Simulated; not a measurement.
# Hg2In4S8, r2SCAN: a self-consistent calculation at fixed positions

Program: an electronic-structure code (development build), plane waves with its own PAW datasets. The cell is strained, with displaced atoms. It was generated, and needn't be a real material.

## Input

Lengths are in Å, energies in eV and positions fractional. Keys for the starting density, mixing and convergence are left out.

```yaml
crystal:
  lattice:
    - [0.109355, 5.245254, 5.23553]
    - [5.22309, 0.061509, 5.283376]
    - [5.282009, 5.352019, 0.00259]
  atoms:
    - { symbol: Hg, position: [0.994078, 0.026303, 0.968168] }
    - { symbol: Hg, position: [0.278639, 0.211748, 0.24647] }
    - { symbol: In, position: [0.638758, 0.624687, 0.594879] }
    - { symbol: In, position: [0.147511, 0.608816, 0.621298] }
    - { symbol: In, position: [0.659986, 0.628467, 0.113327] }
    - { symbol: In, position: [0.656493, 0.103318, 0.638703] }
    - { symbol: S, position: [0.38102, 0.371718, 0.412088] }
    - { symbol: S, position: [0.37877, 0.891156, 0.879795] }
    - { symbol: S, position: [0.390891, 0.421887, 0.850055] }
    - { symbol: S, position: [0.854752, 0.449495, 0.87497] }
    - { symbol: S, position: [0.841184, 0.388158, 0.375953] }
    - { symbol: S, position: [0.873279, 0.843392, 0.833478] }
    - { symbol: S, position: [0.382762, 0.839627, 0.391073] }
    - { symbol: S, position: [0.858516, 0.880433, 0.425741] }
kpoints:
  mp_grid: { grid: [3, 3, 3], shift: [0.5, 0.5, 0.0] }
magnetization:
  spin_polarized: false
scf:
  occupations: { method: fermi_dirac }
  lower_state_search: "off"
hamiltonian:
  pseudopotentials: { kind: paw }
  xc: r2scan
basis:
  ecutwfc: 500
```

## Result

- Free energy: -57352.4436 eV per cell, -4096.6031 eV per atom (its zero depends on the PAW datasets)
- Energy extrapolated to zero smearing: -57352.4436 eV per cell
- Valence electrons: 140
- k-points at the start of the run: 14
- Spin: not polarised

Electrons near each atom are the smooth valence density's integral over a sphere (radii in Å: Hg 1.40, In 1.40, S 1.32). The spheres may overlap, only waves up to 11 Å⁻¹ are summed, and the values aren't ionic charges.

| Atom | Electrons |
|---|---|
| Hg 1 | 18.61 |
| Hg 2 | 18.72 |
| In 3 | 11.63 |
| In 4 | 11.86 |
| In 5 | 11.88 |
| In 6 | 11.85 |
| S 7 | 5.47 |
| S 8 | 5.48 |
| S 9 | 5.51 |
| S 10 | 5.67 |
| S 11 | 5.60 |
| S 12 | 5.81 |
| S 13 | 5.69 |
| S 14 | 5.55 |

Long-wave Fourier components of the smooth valence density, as the integral over the cell of the density times exp(-iG·r), in electrons:

| h k l | d, Å | Re | Im |
|---|---|---|---|
| 1 1 1 | 6.119 | -7.46 | 1.57 |
| 0 0 1 | 6.114 | -1.73 | 4.75 |
| 0 1 0 | 6.023 | 2.88 | 0.25 |
| 1 0 0 | 5.950 | -0.57 | 3.53 |
| 1 0 1 | 5.266 | 0.75 | 6.57 |
| 1 1 0 | 5.258 | -2.55 | -2.85 |
| 0 1 1 | 5.196 | -0.99 | -3.25 |
| 1 1 2 | 3.759 | 30.2 | 1.67 |
| 0 1 -1 | 3.737 | 28.7 | -2.93 |
| 1 2 1 | 3.714 | 29.3 | -1.90 |
| 2 1 1 | 3.704 | 28.1 | -8.47 |
| 1 0 -1 | 3.678 | 28.6 | -5.50 |
| 1 -1 0 | 3.640 | 28.3 | -2.51 |
| 1 0 2 | 3.204 | 22.8 | 26.7 |

This state isn't known to be the ground state.
